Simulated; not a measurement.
# Si2S2Zr2Bi2F2O2, r2SCAN: a self-consistent calculation at fixed positions

Program: an electronic-structure code (development build), plane waves with its own PAW datasets. The cell is a stack of two films. It was generated, and needn't be a real material.

## Input

Lengths are in Å, energies in eV and positions fractional. Keys for the starting density, mixing and convergence are left out.

```yaml
crystal:
  lattice:
    - [3.72035, 0.028769, -0.052656]
    - [0.028769, 3.608153, -0.00664]
    - [-0.211152, -0.026626, 14.564368]
  atoms:
    - { symbol: Si, position: [0.877969, 0.908047, 0.441818] }
    - { symbol: Si, position: [0.291589, 0.394483, 0.4514] }
    - { symbol: S, position: [0.825708, 0.294708, 0.221847] }
    - { symbol: S, position: [0.337106, 0.827318, 0.110598] }
    - { symbol: Zr, position: [0.834245, 0.277521, 0.058337] }
    - { symbol: Zr, position: [0.364736, 0.805123, 0.318175] }
    - { symbol: Bi, position: [0.609113, 0.708208, 0.870123] }
    - { symbol: Bi, position: [0.061328, 0.197342, 0.667596] }
    - { symbol: F, position: [0.491397, 0.720748, 0.597422] }
    - { symbol: F, position: [0.976785, 0.262032, 0.939726] }
    - { symbol: O, position: [0.415352, 0.174153, 0.784529] }
    - { symbol: O, position: [0.051453, 0.736741, 0.769476] }
kpoints:
  mp_grid: { grid: [5, 5, 2], shift: [0.0, 0.5, 0.0] }
magnetization:
  spin_polarized: false
scf:
  occupations: { method: fermi_dirac }
  lower_state_search: "off"
hamiltonian:
  pseudopotentials: { kind: paw }
  xc: r2scan
basis:
  ecutwfc: 500
```

## Result

- Free energy: -39058.9559 eV per cell, -3254.9130 eV per atom (its zero depends on the PAW datasets)
- Energy extrapolated to zero smearing: -39058.8666 eV per cell
- Valence electrons: 100
- k-points at the start of the run: 26
- Spin: not polarised

Electrons near each atom are the smooth valence density's integral over a sphere (radii in Å: Si 1.40, S 1.32, Zr 1.40, Bi 1.40, F 0.96, O 0.95). The spheres may overlap, only waves up to 11 Å⁻¹ are summed, and the values aren't ionic charges.

| Atom | Electrons |
|---|---|
| Si 1 | 3.54 |
| Si 2 | 3.51 |
| S 3 | 5.48 |
| S 4 | 5.47 |
| Zr 5 | 10.53 |
| Zr 6 | 10.06 |
| Bi 7 | 12.74 |
| Bi 8 | 12.62 |
| F 9 | 6.67 |
| F 10 | 6.89 |
| O 11 | 5.71 |
| O 12 | 5.68 |

Long-wave Fourier components of the smooth valence density, as its integral over the cell times exp(-iG·r), in electrons:

| h k l | d, Å | Re | Im |
|---|---|---|---|
| 0 0 1 | 14.560 | 9.75 | 14.7 |
| 0 0 2 | 7.280 | -9.15 | 1.85 |
| 0 0 3 | 4.853 | 7.05 | -0.18 |
| 1 0 0 | 3.719 | 1.25 | -0.66 |
| 0 0 4 | 3.640 | -10.7 | -7.07 |
| 1 0 -1 | 3.628 | 3.12 | 9.12 |
| 0 1 0 | 3.608 | 2.88 | 0.05 |
| 1 0 1 | 3.579 | 5.21 | 16.3 |
| 0 1 -1 | 3.505 | -4.76 | -7.35 |
| 0 1 1 | 3.499 | -1.76 | -7.52 |
| 1 0 -2 | 3.351 | 3.55 | 18.4 |
| 1 0 2 | 3.274 | 0.37 | 0.54 |
| 0 1 -2 | 3.237 | 7.85 | -3.16 |
| 0 1 2 | 3.228 | -17.1 | -6.40 |

This state isn't known to be the ground state.
